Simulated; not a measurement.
# Ge2Ag2SrHo2Cd4, PBE: a self-consistent calculation at fixed positions

Program: an electronic-structure code (development build), plane waves with its own PAW datasets. The cell is a stack of two films. It was generated, and needn't be a real material.

## Input

Lengths are in Å, energies in eV and positions fractional. Keys for the starting density, mixing and convergence are left out.

```yaml
crystal:
  lattice:
    - [4.758958, 0.097032, 0.002858]
    - [2.259979, -5.846249, 0.042012]
    - [0.006377, -0.07352, 10.280417]
  atoms:
    - { symbol: Ge, position: [0.562944, 0.681356, 0.185591] }
    - { symbol: Ge, position: [0.747226, 0.292901, 0.284126] }
    - { symbol: Ag, position: [0.960532, 0.893833, 0.14306] }
    - { symbol: Ag, position: [0.393102, 0.02211, 0.329637] }
    - { symbol: Sr, position: [0.235491, 0.352139, 0.048128] }
    - { symbol: Ho, position: [0.499102, 0.585376, 0.497588] }
    - { symbol: Ho, position: [0.279973, 0.936432, 0.851146] }
    - { symbol: Cd, position: [0.186418, 0.188881, 0.510713] }
    - { symbol: Cd, position: [0.008867, 0.540609, 0.723218] }
    - { symbol: Cd, position: [0.557113, 0.346289, 0.832526] }
    - { symbol: Cd, position: [0.762623, 0.972618, 0.597036] }
kpoints:
  mp_grid: { grid: [4, 3, 2], shift: [0.5, 0.5, 0.0] }
magnetization:
  spin_polarized: false
scf:
  occupations: { method: fermi_dirac }
  lower_state_search: "off"
hamiltonian:
  pseudopotentials: { kind: paw }
  xc: pbe
basis:
  ecutwfc: 420
```

## Result

- Free energy: -82966.8836 eV per cell, -7542.4440 eV per atom (its zero depends on the PAW datasets)
- Energy extrapolated to zero smearing: -82966.1129 eV per cell
- Valence electrons: 198
- k-points at the start of the run: 12
- Spin: not polarised

Electrons near each atom are the smooth valence density's integral over a sphere (radii in Å: Ge 1.40, Ag 1.40, Sr 1.40, Ho 1.40, Cd 1.40). The spheres may overlap, only waves up to 11 Å⁻¹ are summed, and the values aren't ionic charges.

| Atom | Electrons |
|---|---|
| Ge 1 | 12.94 |
| Ge 2 | 12.88 |
| Ag 3 | 18.00 |
| Ag 4 | 18.40 |
| Sr 5 | 8.10 |
| Ho 6 | 18.89 |
| Ho 7 | 18.85 |
| Cd 8 | 19.10 |
| Cd 9 | 18.80 |
| Cd 10 | 18.85 |
| Cd 11 | 18.77 |

Long-wave Fourier components of the smooth valence density, as its integral over the cell times exp(-iG·r), in electrons:

| h k l | d, Å | Re | Im |
|---|---|---|---|
| 0 0 1 | 10.280 | -23.0 | 5.12 |
| 0 1 0 | 5.891 | 14.8 | -6.00 |
| 0 1 1 | 5.142 | 2.02 | -7.22 |
| 0 0 2 | 5.140 | -15.6 | -2.07 |
| 0 1 -1 | 5.080 | -7.95 | 26.1 |
| 1 0 0 | 4.474 | -18.5 | -6.71 |
| 1 1 0 | 4.349 | 4.63 | -12.0 |
| 1 0 -1 | 4.108 | -0.09 | -14.7 |
| 1 0 1 | 4.096 | 16.8 | 5.64 |
| 1 1 1 | 4.015 | -3.52 | 3.16 |
| 1 1 -1 | 3.996 | 32.1 | 19.0 |
| 0 1 2 | 3.900 | 30.9 | -5.77 |
| 0 1 -2 | 3.846 | -21.9 | -7.18 |
| 0 0 3 | 3.427 | -45.6 | 10.9 |

This state isn't known to be the ground state.
